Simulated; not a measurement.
# ZnCa2N2, r2SCAN +U with spin-orbit coupling: a self-consistent calculation at fixed positions

Program: an electronic-structure code (development build), plane waves with its own PAW datasets. The cell is strained, with displaced atoms. It was generated, and needn't be a real material.

## Input

Lengths are in Å, energies in eV and positions fractional. Keys for the starting density, mixing and convergence are left out.

```yaml
crystal:
  lattice:
    - [-0.075507, 3.587673, 0.032257]
    - [3.671702, -0.075507, 0.022531]
    - [1.758303, 1.699111, -6.37398]
  atoms:
    - { symbol: Zn, position: [0.973146, 0.002508, 0.998288] }
    - { symbol: Ca, position: [0.302711, 0.313319, 0.345551] }
    - { symbol: Ca, position: [0.665013, 0.658076, 0.684234] }
    - { symbol: "N", position: [0.159159, 0.12492, 0.694585] }
    - { symbol: "N", position: [0.846811, 0.861043, 0.29821] }
kpoints:
  mp_grid: { grid: [5, 5, 3], shift: [0.0, 0.0, 0.5] }
magnetization:
  noncollinear: true
  spin_orbit: true
scf:
  occupations: { method: fermi_dirac }
hamiltonian:
  pseudopotentials: { kind: paw_fr }
  xc: r2scan
  hubbard:
    projectors: all-electron-ortho-atomic
    sites: [{ species: Zn, l: d, u_eff: 4.44 }]
basis:
  ecutwfc: 500
```

## Result

- Free energy: -7738.9628 eV per cell, -1547.7926 eV per atom (its zero depends on the PAW datasets)
- Energy extrapolated to zero smearing: -7738.9621 eV per cell
- Valence electrons: 42
- k-points at the start of the run: 38
- Spin: spinor wavefunctions, with every site's spin moment under 0.01 μB

Electrons near each atom are the smooth valence density's integral over a sphere (radii in Å: Zn 1.40, Ca 1.40, N 1.02). The spheres may overlap, only waves up to 11 Å⁻¹ are summed, and the values aren't ionic charges.

| Atom | Electrons |
|---|---|
| Zn 1 | 11.63 |
| Ca 2 | 8.60 |
| Ca 3 | 8.53 |
| N 4 | 4.79 |
| N 5 | 4.75 |

Eigenvalues of the Hubbard occupation matrices (spin and orbital together):

- Zn 1 3d: 0.97 0.97 1.00 1.00 1.00 1.00 1.00 1.00 1.00 1.00

Long-wave Fourier components of the smooth valence density, as the integral over the cell of the density times exp(-iG·r), in electrons:

| h k l | d, Å | Re | Im |
|---|---|---|---|
| 0 0 1 | 6.400 | -0.47 | 0.78 |
| 0 1 0 | 3.539 | 8.64 | -0.47 |
| 0 1 1 | 3.515 | 6.06 | 0.27 |
| 1 0 0 | 3.469 | 8.10 | 0.87 |
| 1 0 1 | 3.436 | 6.31 | 1.60 |
| 0 0 2 | 3.200 | -3.68 | 1.06 |
| 0 1 -1 | 2.800 | 12.5 | 1.60 |
| 1 0 -1 | 2.770 | 12.0 | 3.56 |
| 0 1 2 | 2.764 | 12.1 | -1.54 |
| 1 0 2 | 2.720 | 12.1 | 0.47 |
| 1 -1 0 | 2.619 | 23.6 | 1.17 |
| 1 1 1 | 2.512 | 22.6 | 2.43 |
| 1 -1 -1 | 2.428 | -0.21 | 0.96 |
| 1 -1 1 | 2.421 | 2.22 | 1.81 |

This state isn't known to be the ground state.
